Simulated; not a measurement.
# O2, PBEsol: a self-consistent calculation at fixed positions

Program: an electronic-structure code (development build), plane waves with its own PAW datasets. The system is an isolated atom, molecule or cluster in a periodic box.

## Input

Lengths are in Å, energies in eV and positions fractional. Keys for the starting density, mixing and convergence are left out.

```yaml
crystal:
  lattice:
    - [11.578344, 0.0, 0.0]
    - [0.0, 11.123862, 0.0]
    - [0.0, 0.0, 11.430557]
  atoms:
    - { symbol: O, position: [0.748098, 0.282791, 0.4662] }
    - { symbol: O, position: [0.732716, 0.314614, 0.332308] }
kpoints:
  mp_grid: { grid: [1, 1, 1], shift: [0.0, 0.0, 0.0] }
magnetization:
  spin_polarized: false
scf:
  occupations: { method: fermi_dirac }
  lower_state_search: "off"
hamiltonian:
  pseudopotentials: { kind: paw }
  xc: pbesol
basis:
  ecutwfc: 420
```

## Result

- Free energy: -1113.3632 eV per cell, -556.6816 eV per atom (its zero depends on the PAW datasets)
- Energy extrapolated to zero smearing: -1113.2246 eV per cell
- Valence electrons: 12
- k-points at the start of the run: 1
- Spin: not polarised

Electrons near each atom are the smooth valence density's integral over a sphere (radii in Å: O 0.95). The spheres may overlap, only waves up to 11 Å⁻¹ are summed, and the values aren't ionic charges.

| Atom | Electrons |
|---|---|
| O 1 | 5.18 |
| O 2 | 5.18 |

Long-wave Fourier components of the smooth valence density, as its integral over the cell times exp(-iG·r), in electrons:

| h k l | d, Å | Re | Im |
|---|---|---|---|
| 1 0 0 | 11.578 | -0.70 | 11.6 |
| 0 0 1 | 11.431 | -8.61 | -6.32 |
| 0 1 0 | 11.124 | -3.49 | -11.1 |
| 1 0 1 | 8.134 | 6.49 | -7.82 |
| 1 0 -1 | 8.134 | -5.75 | -8.91 |
| 1 1 0 | 8.022 | 11.0 | -2.76 |
| 1 -1 0 | 8.022 | -10.5 | -4.02 |
| 0 1 1 | 7.972 | -3.46 | 10.2 |
| 0 1 -1 | 7.972 | 7.96 | 5.83 |
| 1 1 1 | 6.566 | -9.56 | -3.90 |
| 1 1 -1 | 6.566 | -6.29 | 7.60 |
| 1 -1 1 | 6.566 | 5.05 | 7.86 |
| 1 -1 -1 | 6.566 | 10.3 | -2.81 |
| 2 0 0 | 5.789 | -10.7 | -1.29 |

This state isn't known to be the ground state.
